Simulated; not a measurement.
# Cu2Si2Ca, r2SCAN: a self-consistent calculation at fixed positions

Program: an electronic-structure code (development build), plane waves with its own PAW datasets. The cell is a known structure type with other elements put in, then strained and with its atoms displaced. It was generated, and needn't be a real material.

## Input

Lengths are in Å, energies in eV and positions fractional. Keys for the starting density, mixing and convergence are left out.

```yaml
crystal:
  lattice:
    - [0.023295, 4.141089, 0.032544]
    - [4.098595, 0.023295, -0.048225]
    - [2.118356, 2.04345, -4.922899]
  atoms:
    - { symbol: Cu, position: [0.750649, 0.273944, 0.494523] }
    - { symbol: Cu, position: [0.231717, 0.746682, 0.516618] }
    - { symbol: Si, position: [0.378941, 0.363544, 0.252551] }
    - { symbol: Si, position: [0.602553, 0.59178, 0.76675] }
    - { symbol: Ca, position: [0.976697, 0.989192, 0.002013] }
kpoints:
  mp_grid: { grid: [5, 5, 4], shift: [0.5, 0.0, 0.5] }
magnetization:
  spin_polarized: false
scf:
  occupations: { method: fermi_dirac }
  lower_state_search: "off"
hamiltonian:
  pseudopotentials: { kind: paw }
  xc: r2scan
basis:
  ecutwfc: 500
```

## Result

- Free energy: -16364.2738 eV per cell, -3272.8548 eV per atom (its zero depends on the PAW datasets)
- Energy extrapolated to zero smearing: -16364.2424 eV per cell
- Valence electrons: 56
- k-points at the start of the run: 50
- Spin: not polarised

Electrons near each atom are the smooth valence density's integral over a sphere (radii in Å: Cu 1.40, Si 1.40, Ca 1.40). The spheres may overlap, only waves up to 11 Å⁻¹ are summed, and the values aren't ionic charges.

| Atom | Electrons |
|---|---|
| Cu 1 | 18.75 |
| Cu 2 | 18.74 |
| Si 3 | 3.52 |
| Si 4 | 3.52 |
| Ca 5 | 8.50 |

Long-wave Fourier components of the smooth valence density, as its integral over the cell times exp(-iG·r), in electrons:

| h k l | d, Å | Re | Im |
|---|---|---|---|
| 0 0 1 | 4.914 | -26.1 | 1.08 |
| 1 0 0 | 3.838 | 5.70 | 0.93 |
| 0 1 1 | 3.814 | 4.66 | 0.11 |
| 1 0 1 | 3.794 | 4.43 | 0.91 |
| 0 1 0 | 3.751 | 1.20 | 0.25 |
| 1 1 1 | 2.929 | -21.4 | 2.68 |
| 1 -1 0 | 2.896 | -21.2 | -3.21 |
| 1 0 -1 | 2.589 | 2.10 | 0.55 |
| 0 1 2 | 2.589 | 7.15 | 0.05 |
| 1 0 2 | 2.549 | 3.42 | 0.56 |
| 0 1 -1 | 2.530 | 9.53 | 0.41 |
| 1 -1 -1 | 2.526 | 31.1 | 4.57 |
| 1 1 2 | 2.522 | 31.1 | -1.25 |
| 1 1 0 | 2.510 | 31.1 | 0.77 |

This state isn't known to be the ground state.
